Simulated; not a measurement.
# Ti2O2, PBE +U: a self-consistent calculation at fixed positions

Program: an electronic-structure code (development build), plane waves with its own PAW datasets. The cell is a known structure type with other elements put in, at an estimated volume. It was generated, and needn't be a real material.

## Input

Lengths are in Å, energies in eV and positions fractional. Keys for the starting density, mixing and convergence are left out.

```yaml
crystal:
  lattice:
    - [2.24933921, 2.24933921, 0.0]
    - [-2.24933921, 2.24933921, 0.0]
    - [0.0, 0.0, 4.49867843]
  atoms:
    - { symbol: Ti, position: [0.0, 0.0, 0.0], spin: 2.0 }
    - { symbol: Ti, position: [0.5, 0.5, 0.5], spin: -2.0 }
    - { symbol: O, position: [0.0, 0.0, 0.5] }
    - { symbol: O, position: [0.5, 0.5, 0.0] }
kpoints:
  mp_grid: { grid: [6, 6, 4], shift: [0.0, 0.0, 0.0] }
magnetization:
  spin_polarized: true
scf:
  occupations: { method: fermi_dirac, width: 0.0274 }
hamiltonian:
  pseudopotentials: { kind: paw }
  xc: pbe
  hubbard:
    projectors: all-electron-ortho-atomic
    sites: [{ species: Ti, l: d, u_eff: 3.54 }]
basis:
  ecutwfc: 420
```

## Result

- Free energy: -6133.5965 eV per cell, -1533.3991 eV per atom (its zero depends on the PAW datasets)
- Energy extrapolated to zero smearing: -6133.5965 eV per cell
- Valence electrons: 36
- k-points at the start of the run: 76 (the crystal's symmetry wasn't imposed)
- Spin: collinear
- Total spin moment of the cell: about 0.0 μB

Electrons near each atom are the smooth valence density's integral over a sphere (radii in Å: Ti 1.40, O 0.95). The spheres may overlap, only waves up to 11 Å⁻¹ are summed, and the values aren't ionic charges. The spin moments are the program's own, from other spheres that don't overlap.

| Atom | Electrons | Spin moment, μB |
|---|---|---|
| Ti 1 | 10.97 | 1.35 |
| Ti 2 | 10.97 | -1.35 |
| O 3 | 5.73 | 0.00 |
| O 4 | 5.73 | 0.00 |

Long-wave Fourier components of the smooth valence density, as its integral over the cell times exp(-iG·r), in electrons:

| h k l | d, Å | Re | Im |
|---|---|---|---|
| 0 1 1 | 2.597 | 4.92 | 0.00 |
| 0 1 -1 | 2.597 | 4.92 | 0.00 |
| 1 0 1 | 2.597 | 4.90 | 0.00 |
| 1 0 -1 | 2.597 | 5.07 | 0.00 |
| 0 0 2 | 2.249 | 18.2 | 0.00 |
| 1 1 0 | 2.249 | 18.4 | 0.00 |
| 1 -1 0 | 2.249 | 18.4 | 0.00 |
| 1 1 2 | 1.591 | 10.7 | 0.00 |
| 1 1 -2 | 1.591 | 11.2 | 0.00 |
| 1 -1 2 | 1.591 | 10.7 | 0.00 |
| 1 -1 -2 | 1.591 | 11.2 | 0.00 |
| 0 2 0 | 1.591 | 10.7 | 0.00 |
| 2 0 0 | 1.591 | 11.1 | 0.00 |
| 0 1 3 | 1.356 | 1.94 | 0.00 |

This state isn't known to be the ground state.
